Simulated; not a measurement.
# Na2N2Hg, a composed functional: a self-consistent calculation at fixed positions

Program: an electronic-structure code (development build), plane waves with its own PAW datasets. The cell is a known structure type with other elements put in, then strained and with its atoms displaced. It was generated, and needn't be a real material.

## Input

Lengths are in Å, energies in eV and positions fractional. Keys for the starting density, mixing and convergence are left out.

```yaml
crystal:
  lattice:
    - [-0.015722, 3.425014, -0.018265]
    - [3.459214, -0.015722, -0.018476]
    - [1.757726, 1.740215, -6.716512]
  atoms:
    - { symbol: Na, position: [0.397417, 0.284579, 0.352168] }
    - { symbol: Na, position: [0.658502, 0.660519, 0.665308] }
    - { symbol: "N", position: [0.185068, 0.160457, 0.703226] }
    - { symbol: "N", position: [0.801424, 0.85451, 0.303777] }
    - { symbol: Hg, position: [0.996458, 0.977486, 0.985137] }
kpoints:
  mp_grid: { grid: [5, 5, 3], shift: [0.0, 0.5, 0.5] }
magnetization:
  spin_polarized: false
scf:
  occupations: { method: fermi_dirac }
  lower_state_search: "off"
hamiltonian:
  pseudopotentials: { kind: paw }
  xc: { exchange: { b88: 0.59, rpbe: 0.41 }, correlation: lyp }
basis:
  ecutwfc: 420
```

## Result

- Free energy: -17576.5109 eV per cell, -3515.3022 eV per atom (its zero depends on the PAW datasets)
- Energy extrapolated to zero smearing: -17576.4488 eV per cell
- Valence electrons: 48
- k-points at the start of the run: 38
- Spin: not polarised

Electrons near each atom are the smooth valence density's integral over a sphere (radii in Å: Na 1.40, N 1.02, Hg 1.40). The spheres may overlap, only waves up to 11 Å⁻¹ are summed, and the values aren't ionic charges.

| Atom | Electrons |
|---|---|
| Na 1 | 8.60 |
| Na 2 | 8.49 |
| N 3 | 4.74 |
| N 4 | 4.56 |
| Hg 5 | 18.93 |

Long-wave Fourier components of the smooth valence density, as its integral over the cell times exp(-iG·r), in electrons:

| h k l | d, Å | Re | Im |
|---|---|---|---|
| 0 0 1 | 6.698 | 5.69 | 2.23 |
| 0 1 1 | 3.358 | 9.92 | 1.95 |
| 0 0 2 | 3.349 | 1.92 | 3.32 |
| 0 1 0 | 3.340 | 12.4 | 0.79 |
| 1 0 1 | 3.327 | 16.0 | 2.42 |
| 1 0 0 | 3.309 | 6.73 | 2.06 |
| 0 1 2 | 2.749 | 17.8 | 5.07 |
| 1 0 2 | 2.732 | 17.5 | -1.00 |
| 0 1 -1 | 2.720 | 17.7 | 3.54 |
| 1 0 -1 | 2.704 | 17.6 | -2.71 |
| 1 -1 0 | 2.445 | 26.0 | -4.58 |
| 1 1 1 | 2.422 | 26.7 | 1.71 |
| 1 -1 1 | 2.297 | 0.26 | 3.47 |
| 1 -1 -1 | 2.297 | 3.94 | -1.55 |

This state isn't known to be the ground state.
